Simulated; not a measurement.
# Ge2PrPt2, a composed functional: a self-consistent calculation at fixed positions

Program: an electronic-structure code (development build), plane waves with its own PAW datasets. The cell is a known structure type with other elements put in, then strained and with its atoms displaced. It was generated, and needn't be a real material.

## Input

Lengths are in Å, energies in eV and positions fractional. Keys for the starting density, mixing and convergence are left out.

```yaml
crystal:
  lattice:
    - [0.185475, 4.292242, 0.089737]
    - [4.405933, 0.185475, 0.016393]
    - [2.276809, 2.135425, -4.755823]
  atoms:
    - { symbol: Ge, position: [0.38755, 0.374385, 0.242219] }
    - { symbol: Ge, position: [0.639674, 0.63273, 0.748749] }
    - { symbol: Pr, position: [0.010784, 0.018263, 0.995628] }
    - { symbol: Pt, position: [0.75003, 0.25073, 0.489344] }
    - { symbol: Pt, position: [0.244934, 0.743615, 0.503758] }
kpoints:
  mp_grid: { grid: [5, 5, 4], shift: [0.5, 0.5, 0.0] }
magnetization:
  spin_polarized: false
scf:
  occupations: { method: fermi_dirac }
  lower_state_search: "off"
hamiltonian:
  pseudopotentials: { kind: paw }
  xc: { exchange: pbe, correlation: none }
basis:
  ecutwfc: 420
```

## Result

- Free energy: -40136.2396 eV per cell, -8027.2479 eV per atom (its zero depends on the PAW datasets)
- Energy extrapolated to zero smearing: -40136.0329 eV per cell
- Valence electrons: 77
- k-points at the start of the run: 51
- Spin: not polarised

Electrons near each atom are the smooth valence density's integral over a sphere (radii in Å: Ge 1.40, Pr 1.40, Pt 1.40). The spheres may overlap, only waves up to 11 Å⁻¹ are summed, and the values aren't ionic charges.

| Atom | Electrons |
|---|---|
| Ge 1 | 13.49 |
| Ge 2 | 13.48 |
| Pr 3 | 10.44 |
| Pt 4 | 17.26 |
| Pt 5 | 17.25 |

Long-wave Fourier components of the smooth valence density, as its integral over the cell times exp(-iG·r), in electrons:

| h k l | d, Å | Re | Im |
|---|---|---|---|
| 0 0 1 | 4.806 | -19.7 | -0.37 |
| 0 1 0 | 4.003 | -8.19 | -0.57 |
| 0 1 1 | 3.989 | -9.33 | -0.81 |
| 1 0 0 | 3.970 | -7.39 | 0.81 |
| 1 0 1 | 3.849 | -7.61 | 0.63 |
| 1 1 1 | 3.204 | 3.00 | -3.84 |
| 1 -1 0 | 2.943 | 3.00 | -0.92 |
| 1 1 0 | 2.710 | 23.7 | -0.12 |
| 1 1 2 | 2.624 | 24.6 | 0.83 |
| 1 0 -1 | 2.618 | 15.6 | -1.82 |
| 0 1 -1 | 2.595 | 18.2 | -1.26 |
| 0 1 2 | 2.583 | 17.2 | 0.22 |
| 1 -1 -1 | 2.539 | 23.1 | -0.40 |
| 1 0 2 | 2.514 | 14.4 | -0.46 |

This state isn't known to be the ground state.
